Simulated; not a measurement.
# Ba2Pd2, r2SCAN: a self-consistent calculation at fixed positions

Program: an electronic-structure code (development build), plane waves with its own PAW datasets. The cell is a slab in vacuum. It was generated, and needn't be a real material.

## Input

Lengths are in Å, energies in eV and positions fractional. Keys for the starting density, mixing and convergence are left out.

```yaml
crystal:
  lattice:
    - [6.746158, 0.0, 0.0]
    - [0.002556, 13.895462, 0.0]
    - [0.0, 0.0, 16.714939]
  atoms:
    - { symbol: Ba, position: [0.859219, 0.127644, 0.183208] }
    - { symbol: Ba, position: [0.378177, 0.378839, 0.17422] }
    - { symbol: Pd, position: [0.080203, 0.756109, 0.164007] }
    - { symbol: Pd, position: [0.588269, 0.74668, 0.175767] }
kpoints:
  mp_grid: { grid: [3, 2, 1], shift: [0.5, 0.0, 0.0] }
magnetization:
  spin_polarized: false
scf:
  occupations: { method: fermi_dirac }
  lower_state_search: "off"
hamiltonian:
  pseudopotentials: { kind: paw }
  xc: r2scan
basis:
  ecutwfc: 500
```

## Result

- Free energy: -25891.3814 eV per cell, -6472.8454 eV per atom (its zero depends on the PAW datasets)
- Energy extrapolated to zero smearing: -25891.2050 eV per cell
- Valence electrons: 56
- k-points at the start of the run: 4
- Spin: not polarised

Electrons near each atom are the smooth valence density's integral over a sphere (radii in Å: Ba 1.40, Pd 1.40). The spheres may overlap, only waves up to 11 Å⁻¹ are summed, and the values aren't ionic charges.

| Atom | Electrons |
|---|---|
| Ba 1 | 7.23 |
| Ba 2 | 7.23 |
| Pd 3 | 16.95 |
| Pd 4 | 16.95 |

Long-wave Fourier components of the smooth valence density, as the integral over the cell of the density times exp(-iG·r), in electrons:

| h k l | d, Å | Re | Im |
|---|---|---|---|
| 0 0 1 | 16.715 | 25.4 | -48.3 |
| 0 1 0 | 13.896 | 0.04 | 22.6 |
| 0 1 1 | 10.685 | 19.1 | 11.3 |
| 0 1 -1 | 10.685 | -19.6 | 11.6 |
| 0 0 2 | 8.357 | -28.6 | -41.7 |
| 0 1 2 | 7.162 | 19.0 | -10.6 |
| 0 1 -2 | 7.162 | -19.9 | -11.1 |
| 0 2 0 | 6.948 | -33.8 | 0.60 |
| 1 0 0 | 6.746 | -0.21 | 1.32 |
| 0 2 1 | 6.416 | -15.6 | 29.7 |
| 0 2 -1 | 6.416 | -16.2 | -28.3 |
| 1 0 1 | 6.256 | 2.17 | 0.39 |
| 1 0 -1 | 6.256 | -0.95 | -0.76 |
| 1 1 0 | 6.069 | 7.15 | 7.23 |

This state isn't known to be the ground state.
